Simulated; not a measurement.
# Cr4As2, PBE: a self-consistent calculation at fixed positions

Program: an electronic-structure code (development build), plane waves with its own PAW datasets. The cell matches entry 9008330 of the Crystallography Open Database, at 1.000 times its volume per atom.

## Input

Lengths are in Å, energies in eV and positions fractional. Keys for the starting density, mixing and convergence are left out.

```yaml
crystal:
  lattice:
    - [3.592155, 0.0, 0.0]
    - [0.0, 3.592155, 0.0]
    - [0.0, 0.0, 6.343444]
  atoms:
    - { symbol: Cr, position: [0.0, 0.0, 0.0], spin: 3.0, spin_axis: [1.0, 0.0, 0.0] }
    - { symbol: Cr, position: [0.5, 0.5, 0.0], spin: 0.0 }
    - { symbol: Cr, position: [0.5, 0.0, 0.675], spin: 3.0, spin_axis: [-0.49999, -0.86603, 0.0] }
    - { symbol: Cr, position: [0.0, 0.5, 0.325], spin: 3.0, spin_axis: [1.0, 1.0e-05, 0.0] }
    - { symbol: As, position: [0.5, 0.0, 0.275] }
    - { symbol: As, position: [0.0, 0.5, 0.725] }
kpoints:
  mp_grid: { grid: [5, 5, 3], shift: [0.0, 0.0, 0.0] }
magnetization:
  noncollinear: true
  spin_orbit: false
scf:
  occupations: { method: fermi_dirac, width: 0.0177 }
hamiltonian:
  pseudopotentials: { kind: paw }
  xc: pbe
basis:
  ecutwfc: 420
```

## Result

- Free energy: -23223.5335 eV per cell, -3870.5889 eV per atom (its zero depends on the PAW datasets)
- Valence electrons: 86
- Spin: spinor wavefunctions
- Total spin moment of the cell: about (0.0, 0.0, 0.0) μB

Electrons near each atom are the smooth valence density's integral over a sphere (radii in Å: Cr 1.40, As 1.40). The spheres may overlap, only waves up to 11 Å⁻¹ are summed, and the values aren't ionic charges. The spin moments are the program's own, under a smooth weight round each atom that overlaps its neighbours', so an atom can show some of a neighbour's spin and they needn't add up to the total.

| Atom | Electrons | Spin moment (x, y, z), μB |
|---|---|---|
| Cr 1 | 13.90 | 0.79, -0.92, 0.00 |
| Cr 2 | 13.90 | -0.79, 0.92, 0.00 |
| Cr 3 | 13.48 | -1.56, -1.33, 0.00 |
| Cr 4 | 13.48 | 1.56, 1.33, 0.00 |
| As 5 | 14.59 | 0.00, 0.00, 0.00 |
| As 6 | 14.59 | 0.00, 0.00, 0.00 |

Long-wave Fourier components of the smooth valence density, as the integral over the cell of the density times exp(-iG·r), in electrons:

| h k l | d, Å | Re | Im |
|---|---|---|---|
| 0 0 1 | 6.343 | 9.65 | 0.00 |
| 0 0 2 | 3.172 | -11.8 | 0.00 |
| 0 1 1 | 3.126 | 0.00 | -3.14 |
| 0 1 -1 | 3.126 | 0.00 | 3.14 |
| 1 0 1 | 3.126 | 0.00 | 3.14 |
| 1 0 -1 | 3.126 | 0.00 | -3.14 |
| 1 1 0 | 2.540 | -17.8 | 0.00 |
| 1 -1 0 | 2.540 | -17.8 | 0.00 |
| 0 1 2 | 2.378 | 0.00 | -7.39 |
| 0 1 -2 | 2.378 | 0.00 | 7.39 |
| 1 0 2 | 2.378 | 0.00 | 7.39 |
| 1 0 -2 | 2.378 | 0.00 | -7.39 |
| 1 1 1 | 2.358 | 25.2 | 0.00 |
| 1 1 -1 | 2.358 | 25.2 | 0.00 |

This state isn't known to be the ground state.
